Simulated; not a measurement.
# Zn2LaSb2, PBEsol: a self-consistent calculation at fixed positions

Program: an electronic-structure code (development build), plane waves with its own PAW datasets. The cell is a known structure type with other elements put in, then strained and with its atoms displaced. It was generated, and needn't be a real material.

## Input

Lengths are in Å, energies in eV and positions fractional. Keys for the starting density, mixing and convergence are left out.

```yaml
crystal:
  lattice:
    - [4.492951, 0.047692, -0.04131]
    - [-2.205173, 3.89454, 0.028608]
    - [-0.06943, 0.015434, 7.552104]
  atoms:
    - { symbol: Zn, position: [0.332909, 0.675025, 0.630138] }
    - { symbol: Zn, position: [0.655456, 0.335613, 0.369922] }
    - { symbol: La, position: [0.000391, 0.984225, 0.00882] }
    - { symbol: Sb, position: [0.31924, 0.667017, 0.246969] }
    - { symbol: Sb, position: [0.646638, 0.327618, 0.737463] }
kpoints:
  mp_grid: { grid: [5, 5, 3], shift: [0.5, 0.0, 0.5] }
magnetization:
  spin_polarized: false
scf:
  occupations: { method: fermi_dirac }
  lower_state_search: "off"
hamiltonian:
  pseudopotentials: { kind: paw }
  xc: pbesol
basis:
  ecutwfc: 420
```

## Result

- Free energy: -25541.2561 eV per cell, -5108.2512 eV per atom (its zero depends on the PAW datasets)
- Energy extrapolated to zero smearing: -25541.2075 eV per cell
- Valence electrons: 65
- k-points at the start of the run: 38
- Spin: not polarised

Electrons near each atom are the smooth valence density's integral over a sphere (radii in Å: Zn 1.40, La 1.40, Sb 1.40). The spheres may overlap, only waves up to 11 Å⁻¹ are summed, and the values aren't ionic charges.

| Atom | Electrons |
|---|---|
| Zn 1 | 11.15 |
| Zn 2 | 11.14 |
| La 3 | 8.25 |
| Sb 4 | 13.26 |
| Sb 5 | 13.24 |

Long-wave Fourier components of the smooth valence density, as its integral over the cell times exp(-iG·r), in electrons:

| h k l | d, Å | Re | Im |
|---|---|---|---|
| 0 0 1 | 7.551 | -7.05 | -0.54 |
| 1 0 0 | 3.933 | -15.4 | -1.60 |
| 0 1 0 | 3.918 | -13.8 | 0.72 |
| 1 -1 0 | 3.862 | -14.2 | -2.19 |
| 0 0 2 | 3.776 | -16.6 | -2.69 |
| 1 0 -1 | 3.508 | 17.8 | 1.11 |
| 0 1 1 | 3.484 | 17.1 | 1.58 |
| 0 1 -1 | 3.471 | 5.28 | 0.75 |
| 1 0 1 | 3.468 | 6.13 | -2.27 |
| 1 -1 -1 | 3.463 | 5.52 | 0.29 |
| 1 -1 1 | 3.413 | 16.4 | 1.25 |
| 1 0 -2 | 2.743 | 25.1 | 0.97 |
| 0 1 2 | 2.724 | 24.7 | 0.26 |
| 1 -1 -2 | 2.724 | -1.01 | -0.98 |

This state isn't known to be the ground state.
